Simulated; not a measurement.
# NdInO2, PBE +U with spin-orbit coupling: a self-consistent calculation at fixed positions

Program: an electronic-structure code (development build), plane waves with its own PAW datasets. The cell is a known structure type with other elements put in, then strained and with its atoms displaced. It was generated, and needn't be a real material.

## Input

Lengths are in Å, energies in eV and positions fractional. Keys for the starting density, mixing and convergence are left out.

```yaml
crystal:
  lattice:
    - [3.29515, 0.001582, 0.015998]
    - [-1.646205, 2.876851, -0.025405]
    - [-1.617962, 0.921793, 6.063267]
  atoms:
    - { symbol: Nd, position: [0.483942, 0.459751, 0.508627], spin: 3, spin_axis: [0.99999, 0.00048, 0.00485] }
    - { symbol: In, position: [0.99204, 4.6e-05, 0.017325] }
    - { symbol: O, position: [0.19912, 0.765379, 0.66099] }
    - { symbol: O, position: [0.779879, 0.258289, 0.32077] }
kpoints:
  mp_grid: { grid: [6, 6, 3], shift: [0.5, 0.5, 0.0] }
magnetization:
  noncollinear: true
  spin_orbit: true
scf:
  occupations: { method: fermi_dirac }
hamiltonian:
  pseudopotentials: { kind: paw_fr }
  xc: pbe
  hubbard:
    projectors: all-electron-ortho-atomic
    sites: [{ species: Nd, l: f, u: 8.14, j: 0.42 }]
basis:
  ecutwfc: 420
```

## Result

- Free energy: -14073.7664 eV per cell, -3518.4416 eV per atom (its zero depends on the PAW datasets)
- Energy extrapolated to zero smearing: -14073.7656 eV per cell
- Valence electrons: 39
- k-points at the start of the run: 108
- Spin: spinor wavefunctions
- Total spin moment of the cell: about (1.5, -1.2, -1.1) μB

Electrons near each atom are the smooth valence density's integral over a sphere (radii in Å: Nd 1.40, In 1.40, O 0.95). The spheres may overlap, only waves up to 11 Å⁻¹ are summed, and the values aren't ionic charges. The spin moments are the program's own, under a smooth weight round each atom that overlaps its neighbours', so an atom can show some of a neighbour's spin and they needn't add up to the total.

| Atom | Electrons | Spin moment (x, y, z), μB |
|---|---|---|
| Nd 1 | 12.25 | 1.40, -1.13, -1.00 |
| In 2 | 11.37 | 0.00, 0.00, 0.00 |
| O 3 | 5.85 | 0.09, -0.07, -0.06 |
| O 4 | 5.77 | 0.06, -0.05, -0.05 |

Eigenvalues of the Hubbard occupation matrices (spin and orbital together):

- Nd 1 4f: 0.00 0.01 0.01 0.01 0.01 0.02 0.02 0.03 0.03 0.04 0.04 0.99 0.99 0.99

Long-wave Fourier components of the smooth valence density, as its integral over the cell times exp(-iG·r), in electrons:

| h k l | d, Å | Re | Im |
|---|---|---|---|
| 0 0 1 | 6.077 | -5.73 | -0.88 |
| 0 0 2 | 3.038 | 9.33 | -2.92 |
| 0 1 0 | 2.848 | 1.41 | -1.55 |
| 1 0 0 | 2.827 | 3.25 | -0.14 |
| 1 -1 -1 | 2.817 | 2.93 | 1.90 |
| 1 -1 0 | 2.739 | 4.56 | -1.68 |
| 0 1 1 | 2.735 | 5.02 | 0.52 |
| 1 0 -1 | 2.728 | 4.29 | 1.91 |
| 0 1 -1 | 2.446 | 17.5 | 1.23 |
| 1 0 1 | 2.426 | 16.5 | 0.58 |
| 1 -1 -2 | 2.406 | 16.3 | 1.53 |
| 1 -1 1 | 2.265 | 6.42 | 1.52 |
| 1 0 -2 | 2.248 | 6.16 | 0.38 |
| 0 1 2 | 2.246 | 7.23 | -1.55 |

This state isn't known to be the ground state. An open f shell has many self-consistent states, and a run often ends in a higher one.
